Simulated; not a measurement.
# N2CSiH8, r2SCAN: a self-consistent calculation at fixed positions

Program: an electronic-structure code (development build), plane waves with its own PAW datasets. The system is an isolated atom, molecule or cluster in a periodic box.

## Input

Lengths are in Å, energies in eV and positions fractional. Keys for the starting density, mixing and convergence are left out.

```yaml
crystal:
  lattice:
    - [11.84632, 0.0, 0.0]
    - [0.0, 10.428368, 0.0]
    - [0.0, 0.0, 11.46806]
  atoms:
    - { symbol: "N", position: [0.515691893, 0.551048994, 0.620337606] }
    - { symbol: "N", position: [0.489202908, 0.457691325, 0.534283416] }
    - { symbol: C, position: [0.386903732, 0.473279967, 0.481934348] }
    - { symbol: Si, position: [0.605678069, 0.457926978, 0.42952657] }
    - { symbol: H, position: [0.456209275, 0.549200251, 0.673605276] }
    - { symbol: H, position: [0.501208293, 0.641064222, 0.567471913] }
    - { symbol: H, position: [0.315972746, 0.47764967, 0.540432359] }
    - { symbol: H, position: [0.373098549, 0.402929644, 0.417656329] }
    - { symbol: H, position: [0.388753098, 0.563949781, 0.431745861] }
    - { symbol: H, position: [0.684027254, 0.358935778, 0.459769594] }
    - { symbol: H, position: [0.556739015, 0.435818443, 0.326394724] }
    - { symbol: H, position: [0.659993368, 0.572747139, 0.436771015] }
kpoints:
  mp_grid: { grid: [1, 1, 1], shift: [0.0, 0.0, 0.0] }
magnetization:
  spin_polarized: false
scf:
  occupations: { method: fermi_dirac, width: 0.0252 }
  lower_state_search: "off"
hamiltonian:
  pseudopotentials: { kind: paw }
  xc: r2scan
total_charge: 1
basis:
  ecutwfc: 500
```

## Result

- Free energy: -1780.1564 eV per cell, -148.3464 eV per atom (its zero depends on the PAW datasets)
- Energy extrapolated to zero smearing: -1780.1389 eV per cell
- Valence electrons: 25
- k-points at the start of the run: 1
- Spin: not polarised

Electrons near each atom are the smooth valence density's integral over a sphere (radii in Å: N 1.02, C 1.06, Si 1.40, H 0.66). The spheres may overlap, only waves up to 11 Å⁻¹ are summed, and the values aren't ionic charges.

| Atom | Electrons |
|---|---|
| N 1 | 5.46 |
| N 2 | 5.45 |
| C 3 | 4.97 |
| Si 4 | 4.52 |
| H 5 | 1.14 |
| H 6 | 0.76 |
| H 7 | 0.88 |
| H 8 | 0.92 |
| H 9 | 0.83 |
| H 10 | 0.74 |
| H 11 | 0.82 |
| H 12 | 0.79 |

Long-wave Fourier components of the smooth valence density, as its integral over the cell times exp(-iG·r), in electrons:

| h k l | d, Å | Re | Im |
|---|---|---|---|
| 1 0 0 | 11.846 | -20.4 | -0.37 |
| 0 0 1 | 11.468 | -20.9 | 1.54 |
| 0 1 0 | 10.428 | -22.2 | -1.35 |
| 1 0 1 | 8.240 | 17.7 | -1.55 |
| 1 0 -1 | 8.240 | 15.9 | 3.08 |
| 1 1 0 | 7.827 | 18.3 | 1.35 |
| 1 -1 0 | 7.827 | 18.2 | 0.19 |
| 0 1 1 | 7.715 | 16.6 | -0.03 |
| 0 1 -1 | 7.715 | 20.7 | 3.07 |
| 1 1 1 | 6.465 | -14.0 | -0.05 |
| 1 1 -1 | 6.465 | -16.2 | -3.77 |
| 1 -1 1 | 6.465 | -17.6 | 2.19 |
| 1 -1 -1 | 6.465 | -12.5 | -2.78 |
| 2 0 0 | 5.923 | 10.7 | 0.93 |

This state isn't known to be the ground state.
